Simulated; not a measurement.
# S2Rb, r2SCAN: a self-consistent calculation at fixed positions

Program: an electronic-structure code (development build), plane waves with its own PAW datasets. The cell is a crystal's, with a point defect. It was generated, and needn't be a real material.

## Input

Lengths are in Å, energies in eV and positions fractional. Keys for the starting density, mixing and convergence are left out.

```yaml
crystal:
  lattice:
    - [4.152047, 0.008687, 0.029599]
    - [-2.068501, 3.632146, -0.058556]
    - [0.050865, -2.51971, 7.655361]
  atoms:
    - { symbol: S, position: [0.190681, 0.400308, 0.660283] }
    - { symbol: S, position: [0.806341, 0.588811, 0.359332] }
    - { symbol: Rb, position: [0.137451, 0.144091, 0.045697] }
kpoints:
  mp_grid: { grid: [5, 5, 3], shift: [0.5, 0.5, 0.5] }
magnetization:
  spin_polarized: false
scf:
  occupations: { method: fermi_dirac }
  lower_state_search: "off"
hamiltonian:
  pseudopotentials: { kind: paw }
  xc: r2scan
basis:
  ecutwfc: 500
```

## Result

- Free energy: -5087.4062 eV per cell, -1695.8021 eV per atom (its zero depends on the PAW datasets)
- Energy extrapolated to zero smearing: -5087.2819 eV per cell
- Valence electrons: 21
- k-points at the start of the run: 38
- Spin: not polarised

Electrons near each atom are the smooth valence density's integral over a sphere (radii in Å: S 1.32, Rb 1.40). The spheres may overlap, only waves up to 11 Å⁻¹ are summed, and the values aren't ionic charges.

| Atom | Electrons |
|---|---|
| S 1 | 4.78 |
| S 2 | 4.85 |
| Rb 3 | 7.46 |

Long-wave Fourier components of the smooth valence density, as its integral over the cell times exp(-iG·r), in electrons:

| h k l | d, Å | Re | Im |
|---|---|---|---|
| 0 0 1 | 7.624 | 0.97 | -1.79 |
| 0 0 2 | 3.812 | 2.05 | -2.55 |
| 0 1 -1 | 3.604 | 4.33 | -3.00 |
| 1 0 0 | 3.568 | 5.59 | -3.80 |
| 1 -1 0 | 3.541 | 6.47 | 0.13 |
| 1 -1 1 | 3.457 | -0.96 | -0.69 |
| 1 0 -1 | 3.444 | -1.81 | -3.10 |
| 0 1 0 | 3.440 | -2.24 | -4.02 |
| 0 1 -2 | 3.103 | 8.29 | -0.77 |
| 1 0 1 | 3.054 | 4.71 | -4.08 |
| 1 -1 -1 | 3.012 | 7.40 | 1.47 |
| 1 -1 2 | 2.863 | 7.13 | -2.51 |
| 1 0 -2 | 2.834 | 7.00 | -0.71 |
| 0 1 1 | 2.813 | 5.63 | -3.65 |

This state isn't known to be the ground state.
